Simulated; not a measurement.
# Sm2S4, r2SCAN: a self-consistent calculation at fixed positions

Program: an electronic-structure code (development build), plane waves with its own PAW datasets. The cell is a known structure type with other elements put in, at an estimated volume. It was generated, and needn't be a real material.

## Input

Lengths are in Å, energies in eV and positions fractional. Keys for the starting density, mixing and convergence are left out.

```yaml
crystal:
  lattice:
    - [4.00227298, 0.0, 0.0]
    - [0.0, 4.00227298, 0.0]
    - [0.0, 0.0, 8.08168796]
  atoms:
    - { symbol: Sm, position: [0.0, 0.0, 0.018] }
    - { symbol: Sm, position: [0.5, 0.5, 0.482] }
    - { symbol: S, position: [0.0, 0.0, 0.385] }
    - { symbol: S, position: [0.5, 0.5, 0.115] }
    - { symbol: S, position: [0.5, 0.0, 0.75] }
    - { symbol: S, position: [0.0, 0.5, 0.75] }
kpoints:
  mp_grid: { grid: [5, 5, 3], shift: [0.5, 0.5, 0.5] }
magnetization:
  spin_polarized: false
scf:
  occupations: { method: fermi_dirac, width: 0.0397 }
  lower_state_search: standard
hamiltonian:
  pseudopotentials: { kind: paw }
  xc: r2scan
basis:
  ecutwfc: 500
```

## Result

- Free energy: -20140.0737 eV per cell, -3356.6789 eV per atom (its zero depends on the PAW datasets)
- Energy extrapolated to zero smearing: -20140.0196 eV per cell
- Valence electrons: 56
- k-points at the start of the run: 38 (the crystal's symmetry wasn't imposed)
- Spin: not polarised

Electrons near each atom are the smooth valence density's integral over a sphere (radii in Å: Sm 1.40, S 1.32). The spheres may overlap, only waves up to 11 Å⁻¹ are summed, and the values aren't ionic charges.

| Atom | Electrons |
|---|---|
| Sm 1 | 13.58 |
| Sm 2 | 13.58 |
| S 3 | 5.35 |
| S 4 | 5.35 |
| S 5 | 5.17 |
| S 6 | 5.17 |

Long-wave Fourier components of the smooth valence density, as the integral over the cell of the density times exp(-iG·r), in electrons:

| h k l | d, Å | Re | Im |
|---|---|---|---|
| 0 0 1 | 8.082 | 0.00 | 0.28 |
| 0 0 2 | 4.041 | 14.7 | 0.00 |
| 0 1 1 | 3.587 | 14.7 | 0.00 |
| 0 1 -1 | 3.587 | 14.7 | 0.00 |
| 1 0 1 | 3.587 | 14.7 | 0.00 |
| 1 0 -1 | 3.587 | 14.7 | 0.00 |
| 0 1 2 | 2.844 | 0.00 | 1.17 |
| 0 1 -2 | 2.844 | 0.00 | -1.17 |
| 1 0 2 | 2.844 | 0.00 | 1.17 |
| 1 0 -2 | 2.844 | 0.00 | -1.17 |
| 1 1 0 | 2.830 | 16.4 | 0.00 |
| 1 -1 0 | 2.830 | 16.4 | 0.00 |
| 0 0 3 | 2.694 | 0.00 | -12.6 |
| 1 1 1 | 2.671 | 0.00 | -8.67 |

This state isn't known to be the ground state. Spin polarisation was switched off, and a magnetic state may lie much lower.
